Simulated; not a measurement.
# Rh3Tm, a composed functional: a self-consistent calculation at fixed positions

Program: an electronic-structure code (development build), plane waves with its own PAW datasets. The cell is a known structure type with other elements put in, at an estimated volume. It was generated, and needn't be a real material.

## Input

Lengths are in Å, energies in eV and positions fractional. Keys for the starting density, mixing and convergence are left out.

```yaml
crystal:
  lattice:
    - [4.031702, 0.0, 0.0]
    - [0.0, 4.031702, 0.0]
    - [0.0, 0.0, 4.031702]
  atoms:
    - { symbol: Rh, position: [0.0, 0.5, 0.5] }
    - { symbol: Rh, position: [0.5, 0.0, 0.5] }
    - { symbol: Rh, position: [0.5, 0.5, 0.0] }
    - { symbol: Tm, position: [0.0, 0.0, 0.0] }
kpoints:
  mp_grid: { grid: [3, 3, 3], shift: [0, 0, 0] }
magnetization:
  spin_polarized: false
scf:
  occupations: { method: methfessel_paxton, width: 0.165 }
hamiltonian:
  pseudopotentials: { kind: paw }
  xc: { exchange: pbe, correlation: pbe, exx: { coeff: 0.431 } }
basis:
  ecutwfc: 420
```

## Result

The hybrid ran on the mesh above. Its free energy and density were then corrected to a 5×5×5 mesh, by adding the change that a PBE run showed between the two meshes.

- Free energy: -32122.9599 eV per cell, -8030.7400 eV per atom (its zero depends on the PAW datasets)
- Valence electrons: 74
- k-points at the start of the run: 4
- Spin: not polarised

Electrons near each atom are the smooth valence density's integral over a sphere (radii in Å: Rh 1.40, Tm 1.40). The spheres may overlap, only waves up to 11 Å⁻¹ are summed, and the values aren't ionic charges.

| Atom | Electrons |
|---|---|
| Rh 1 | 16.31 |
| Rh 2 | 16.31 |
| Rh 3 | 16.31 |
| Tm 4 | 20.81 |

Long-wave Fourier components of the smooth valence density, as its integral over the cell times exp(-iG·r), in electrons:

| h k l | d, Å | Re | Im |
|---|---|---|---|
| 0 0 1 | 4.032 | 4.95 | 0.00 |
| 0 1 0 | 4.032 | 4.95 | 0.00 |
| 1 0 0 | 4.032 | 4.95 | 0.00 |
| 0 1 1 | 2.851 | 4.80 | 0.00 |
| 0 1 -1 | 2.851 | 4.80 | 0.00 |
| 1 0 1 | 2.851 | 4.80 | 0.00 |
| 1 0 -1 | 2.851 | 4.80 | 0.00 |
| 1 1 0 | 2.851 | 4.80 | 0.00 |
| 1 -1 0 | 2.851 | 4.80 | 0.00 |
| 1 1 1 | 2.328 | 37.7 | 0.00 |
| 1 1 -1 | 2.328 | 37.7 | 0.00 |
| 1 -1 1 | 2.328 | 37.7 | 0.00 |
| 1 -1 -1 | 2.328 | 37.7 | 0.00 |
| 0 0 2 | 2.016 | 31.8 | 0.00 |

This state isn't known to be the ground state.
